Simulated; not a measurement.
# Cu4O4K4, PBE +U: a self-consistent calculation at fixed positions

Program: an electronic-structure code (development build), plane waves with its own PAW datasets. The cell matches entry 1536952 of the Crystallography Open Database, at 0.986 times its volume per atom. It carries a charge of -1 e.

## Input

Lengths are in Å, energies in eV and positions fractional. Keys for the starting density, mixing and convergence are left out.

```yaml
crystal:
  lattice:
    - [-4.65348542, 4.65348542, 2.70748243]
    - [4.65348542, -4.65348542, 2.70748243]
    - [4.65348542, 4.65348542, -2.70748243]
  atoms:
    - { symbol: Cu, position: [0.1398, 0.1398, 0.2796], spin: 1.0 }
    - { symbol: Cu, position: [0.1398, 0.8602, 0.0], spin: -1.0 }
    - { symbol: Cu, position: [0.8602, 0.8602, 0.7204], spin: 1.0 }
    - { symbol: Cu, position: [0.8602, 0.1398, 0.0], spin: -1.0 }
    - { symbol: O, position: [0.0, 0.2788, 0.2788], spin: 0.0 }
    - { symbol: O, position: [0.2788, 0.0, 0.2788], spin: 0.0 }
    - { symbol: O, position: [0.0, 0.7212, 0.7212], spin: 0.0 }
    - { symbol: O, position: [0.7212, 0.0, 0.7212], spin: 0.0 }
    - { symbol: K, position: [0.5, 0.1866, 0.6866], spin: 0.0 }
    - { symbol: K, position: [0.1866, 0.5, 0.6866], spin: 0.0 }
    - { symbol: K, position: [0.5, 0.8134, 0.3134], spin: 0.0 }
    - { symbol: K, position: [0.8134, 0.5, 0.3134], spin: 0.0 }
kpoints:
  mp_grid: { grid: [4, 4, 3], shift: [0.5, 0.5, 0.0] }
magnetization:
  spin_polarized: true
scf:
  occupations: { method: fermi_dirac }
  lower_state_search: "off"
hamiltonian:
  pseudopotentials: { kind: paw }
  xc: pbe
  hubbard:
    projectors: all-electron-ortho-atomic
    sites: [{ species: Cu, l: d, u_eff: 6.91 }]
total_charge: -1
basis:
  ecutwfc: 420
```

## Result

- Free energy: -34912.2245 eV per cell, -2909.3520 eV per atom (its zero depends on the PAW datasets)
- Energy extrapolated to zero smearing: -34912.1835 eV per cell
- Valence electrons: 137
- k-points at the start of the run: 16
- Spin: collinear, with every site's spin moment under 0.01 μB

Electrons near each atom are the smooth valence density's integral over a sphere (radii in Å: Cu 1.40, O 0.95, K 1.40). The spheres may overlap, only waves up to 11 Å⁻¹ are summed, and the values aren't ionic charges.

| Atom | Electrons |
|---|---|
| Cu 1 | 19.19 |
| Cu 2 | 19.19 |
| Cu 3 | 19.19 |
| Cu 4 | 19.19 |
| O 5 | 5.68 |
| O 6 | 5.68 |
| O 7 | 5.68 |
| O 8 | 5.68 |
| K 9 | 7.87 |
| K 10 | 7.87 |
| K 11 | 7.87 |
| K 12 | 7.87 |

Long-wave Fourier components of the smooth valence density, as the integral over the cell of the density times exp(-iG·r), in electrons:

| h k l | d, Å | Re | Im |
|---|---|---|---|
| 0 0 1 | 6.581 | 13.0 | 0.00 |
| 1 -1 0 | 6.581 | 13.0 | 0.00 |
| 0 1 0 | 4.680 | 43.7 | 0.00 |
| 0 1 -1 | 4.680 | 43.7 | 0.00 |
| 1 0 0 | 4.680 | 43.7 | 0.00 |
| 1 0 -1 | 4.680 | 43.7 | 0.00 |
| 1 -1 1 | 4.654 | -7.69 | 0.00 |
| 1 -1 -1 | 4.654 | -7.69 | 0.00 |
| 0 1 1 | 3.300 | -5.96 | 0.00 |
| 0 1 -2 | 3.300 | -5.96 | 0.00 |
| 1 0 1 | 3.300 | -5.96 | 0.00 |
| 1 0 -2 | 3.300 | -5.96 | 0.00 |
| 1 -2 0 | 3.300 | -5.96 | 0.00 |
| 1 -2 1 | 3.300 | -5.96 | 0.00 |

This state isn't known to be the ground state.
